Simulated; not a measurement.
# Se8Mo6Sr, PBEsol: a self-consistent calculation at fixed positions

Program: an electronic-structure code (development build), plane waves with its own PAW datasets. The cell is a known structure type with other elements put in, at an estimated volume. It was generated, and needn't be a real material.

## Input

Lengths are in Å, energies in eV and positions fractional. Keys for the starting density, mixing and convergence are left out.

```yaml
crystal:
  lattice:
    - [6.90563823, 0.0, 0.0]
    - [0.12076213, 6.90458565, 0.0]
    - [0.12076213, 0.11866807, 6.90356536]
  atoms:
    - { symbol: Se, position: [0.379, 0.1308, 0.7357] }
    - { symbol: Se, position: [0.7357, 0.379, 0.1308] }
    - { symbol: Se, position: [0.1308, 0.7357, 0.379] }
    - { symbol: Se, position: [0.621, 0.8692, 0.2643] }
    - { symbol: Se, position: [0.2643, 0.621, 0.8692] }
    - { symbol: Se, position: [0.8692, 0.2643, 0.621] }
    - { symbol: Se, position: [0.241, 0.241, 0.241] }
    - { symbol: Se, position: [0.759, 0.759, 0.759] }
    - { symbol: Mo, position: [0.229, 0.4192, 0.5631] }
    - { symbol: Mo, position: [0.5631, 0.229, 0.4192] }
    - { symbol: Mo, position: [0.4192, 0.5631, 0.229] }
    - { symbol: Mo, position: [0.771, 0.5808, 0.4369] }
    - { symbol: Mo, position: [0.4369, 0.771, 0.5808] }
    - { symbol: Mo, position: [0.5808, 0.4369, 0.771] }
    - { symbol: Sr, position: [0.0, 0.0, 0.0] }
kpoints:
  mp_grid: { grid: [3, 3, 3], shift: [0.0, 0.0, 0.0] }
magnetization:
  spin_polarized: false
scf:
  occupations: { method: fermi_dirac, width: 0.043 }
  lower_state_search: "off"
hamiltonian:
  pseudopotentials: { kind: paw }
  xc: pbesol
basis:
  ecutwfc: 420
```

## Result

- Free energy: -76281.1158 eV per cell, -5085.4077 eV per atom (its zero depends on the PAW datasets)
- Energy extrapolated to zero smearing: -76281.0750 eV per cell
- Valence electrons: 222
- k-points at the start of the run: 6
- Spin: not polarised

Electrons near each atom are the smooth valence density's integral over a sphere (radii in Å: Se 1.40, Mo 1.40, Sr 1.40). The spheres may overlap, only waves up to 11 Å⁻¹ are summed, and the values aren't ionic charges.

| Atom | Electrons |
|---|---|
| Se 1 | 15.22 |
| Se 2 | 15.22 |
| Se 3 | 15.22 |
| Se 4 | 15.22 |
| Se 5 | 15.22 |
| Se 6 | 15.22 |
| Se 7 | 15.20 |
| Se 8 | 15.20 |
| Mo 9 | 12.77 |
| Mo 10 | 12.77 |
| Mo 11 | 12.77 |
| Mo 12 | 12.77 |
| Mo 13 | 12.77 |
| Mo 14 | 12.77 |
| Sr 15 | 8.02 |

Long-wave Fourier components of the smooth valence density, as its integral over the cell times exp(-iG·r), in electrons:

| h k l | d, Å | Re | Im |
|---|---|---|---|
| 0 1 0 | 6.904 | -35.2 | 0.00 |
| 1 0 0 | 6.904 | -35.2 | 0.00 |
| 0 0 1 | 6.904 | -35.2 | 0.00 |
| 0 1 1 | 4.924 | 5.85 | 0.00 |
| 1 0 1 | 4.924 | 5.85 | 0.00 |
| 1 1 0 | 4.924 | 5.85 | 0.00 |
| 1 -1 0 | 4.840 | 6.76 | 0.00 |
| 0 1 -1 | 4.840 | 6.76 | 0.00 |
| 1 0 -1 | 4.840 | 6.76 | 0.00 |
| 1 1 1 | 4.056 | 17.8 | 0.00 |
| 1 1 -1 | 3.963 | 14.5 | 0.00 |
| 1 -1 1 | 3.963 | 14.5 | 0.00 |
| 1 -1 -1 | 3.963 | 14.5 | 0.00 |
| 0 2 0 | 3.452 | -37.3 | 0.00 |

This state isn't known to be the ground state.
